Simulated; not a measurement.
# TeNi3O6Co, a composed functional: a self-consistent calculation at fixed positions

Program: an electronic-structure code (development build), plane waves with its own PAW datasets. The cell is a crystal's, with a point defect. It was generated, and needn't be a real material.

## Input

Lengths are in Å, energies in eV and positions fractional. Keys for the starting density, mixing and convergence are left out.

```yaml
crystal:
  lattice:
    - [2.665249, 4.698967, -0.014673]
    - [-2.71512, 4.72776, -0.003959]
    - [-2.708121, 1.575851, 4.679256]
  atoms:
    - { symbol: Te, position: [0.716787, 0.608426, 0.143183] }
    - { symbol: Ni, position: [0.484614, 0.979173, 0.491687] }
    - { symbol: Ni, position: [0.247769, 0.540769, 0.66142] }
    - { symbol: Ni, position: [0.984872, 0.983078, 0.022493] }
    - { symbol: O, position: [0.933559, 0.469005, 0.849215] }
    - { symbol: O, position: [0.620057, 0.042693, 0.859782] }
    - { symbol: O, position: [0.326279, 0.712387, 0.85795] }
    - { symbol: O, position: [0.475183, 0.719237, 0.348443] }
    - { symbol: O, position: [0.843736, 0.066394, 0.356919] }
    - { symbol: O, position: [0.091105, 0.498781, 0.318378] }
    - { symbol: Co, position: [0.803668, 0.181775, 0.604192] }
kpoints:
  mp_grid: { grid: [4, 5, 4], shift: [0.0, 0.5, 0.0] }
magnetization:
  spin_polarized: false
scf:
  occupations: { method: fermi_dirac, width: 0.1028 }
  lower_state_search: "off"
hamiltonian:
  pseudopotentials: { kind: paw }
  xc: { exchange: r2scan, correlation: pbesol }
basis:
  ecutwfc: 500
```

## Result

- Free energy: -33095.2518 eV per cell, -3008.6593 eV per atom (its zero depends on the PAW datasets)
- Energy extrapolated to zero smearing: -33095.0205 eV per cell
- Valence electrons: 123
- k-points at the start of the run: 42
- Spin: not polarised

Electrons near each atom are the smooth valence density's integral over a sphere (radii in Å: Te 1.40, Ni 1.38, O 0.95, Co 1.39). The spheres may overlap, only waves up to 11 Å⁻¹ are summed, and the values aren't ionic charges.

| Atom | Electrons |
|---|---|
| Te 1 | 15.06 |
| Ni 2 | 17.31 |
| Ni 3 | 17.55 |
| Ni 4 | 17.87 |
| O 5 | 5.57 |
| O 6 | 5.91 |
| O 7 | 5.61 |
| O 8 | 5.86 |
| O 9 | 5.71 |
| O 10 | 5.76 |
| Co 11 | 17.93 |

Long-wave Fourier components of the smooth valence density, as its integral over the cell times exp(-iG·r), in electrons:

| h k l | d, Å | Re | Im |
|---|---|---|---|
| 0 0 1 | 4.677 | -11.3 | 9.04 |
| 1 1 0 | 4.473 | 12.8 | 6.25 |
| 0 1 1 | 4.454 | 7.73 | 8.51 |
| 1 0 0 | 4.408 | 3.38 | 11.5 |
| 1 1 1 | 3.905 | -9.58 | 3.51 |
| 0 1 0 | 3.899 | 9.70 | 6.95 |
| 1 0 -1 | 3.887 | 10.2 | 5.85 |
| 1 1 -1 | 2.819 | 26.2 | -16.5 |
| 0 1 2 | 2.812 | 30.3 | 5.79 |
| 1 0 1 | 2.793 | 30.3 | 5.57 |
| 1 2 1 | 2.726 | 33.0 | 14.3 |
| 2 1 0 | 2.701 | 38.7 | 15.2 |
| 1 -1 -1 | 2.690 | 46.4 | -0.02 |
| 1 0 -2 | 2.409 | -5.84 | 13.9 |

This state isn't known to be the ground state.
